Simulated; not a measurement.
# Ag3Ge4Ca2, PBE: a self-consistent calculation at fixed positions

Program: an electronic-structure code (development build), plane waves with its own PAW datasets. The cell is a crystal's, with a point defect. It was generated, and needn't be a real material.

## Input

Lengths are in Å, energies in eV and positions fractional. Keys for the starting density, mixing and convergence are left out.

```yaml
crystal:
  lattice:
    - [0.293077, 8.577023, 0.079906]
    - [4.431058, 0.146538, 0.083575]
    - [2.183315, 2.167099, -5.570802]
  atoms:
    - { symbol: Ag, position: [0.409498, 0.302512, 0.49377] }
    - { symbol: Ag, position: [0.873158, 0.226039, 0.4906] }
    - { symbol: Ag, position: [0.099239, 0.693938, 0.514041] }
    - { symbol: Ge, position: [0.229985, 0.306317, 0.226709] }
    - { symbol: Ge, position: [0.665976, 0.363249, 0.225851] }
    - { symbol: Ge, position: [0.305146, 0.570631, 0.75964] }
    - { symbol: Ge, position: [0.781287, 0.609014, 0.765403] }
    - { symbol: Ca, position: [0.006865, 0.028326, 0.986453] }
    - { symbol: Ca, position: [0.492445, 0.981707, 0.980481] }
kpoints:
  mp_grid: { grid: [3, 4, 3], shift: [0.5, 0.0, 0.0] }
magnetization:
  spin_polarized: false
scf:
  occupations: { method: gaussian, width: 0.0742 }
  lower_state_search: "off"
hamiltonian:
  pseudopotentials: { kind: paw }
  xc: pbe
basis:
  ecutwfc: 420
```

## Result

- Free energy: -43585.9674 eV per cell, -4842.8853 eV per atom (its zero depends on the PAW datasets)
- Energy extrapolated to zero smearing: -43585.9605 eV per cell
- Valence electrons: 133
- k-points at the start of the run: 19
- Spin: not polarised

Electrons near each atom are the smooth valence density's integral over a sphere (radii in Å: Ag 1.40, Ge 1.40, Ca 1.40). The spheres may overlap, only waves up to 11 Å⁻¹ are summed, and the values aren't ionic charges.

| Atom | Electrons |
|---|---|
| Ag 1 | 18.36 |
| Ag 2 | 18.02 |
| Ag 3 | 18.09 |
| Ge 4 | 12.87 |
| Ge 5 | 13.02 |
| Ge 6 | 13.01 |
| Ge 7 | 12.85 |
| Ca 8 | 8.33 |
| Ca 9 | 8.40 |

Long-wave Fourier components of the smooth valence density, as its integral over the cell times exp(-iG·r), in electrons:

| h k l | d, Å | Re | Im |
|---|---|---|---|
| 1 0 0 | 8.047 | 5.01 | -9.23 |
| 0 0 1 | 5.629 | -28.4 | 1.73 |
| 1 0 1 | 5.598 | -12.6 | 9.89 |
| 0 1 0 | 4.168 | -24.3 | -22.7 |
| 0 1 1 | 4.065 | -15.1 | 5.99 |
| 2 0 0 | 4.023 | -10.8 | 13.3 |
| 1 0 -1 | 4.013 | -9.87 | 2.43 |
| 2 0 1 | 3.980 | -22.0 | -16.3 |
| 1 1 1 | 3.948 | -14.1 | -23.9 |
| 1 -1 0 | 3.787 | 0.64 | -8.26 |
| 1 1 0 | 3.620 | 11.3 | 17.9 |
| 1 -1 -1 | 3.375 | 15.2 | 8.44 |
| 2 1 1 | 3.183 | 14.9 | 11.9 |
| 1 0 2 | 2.995 | 10.4 | -5.42 |

This state isn't known to be the ground state.
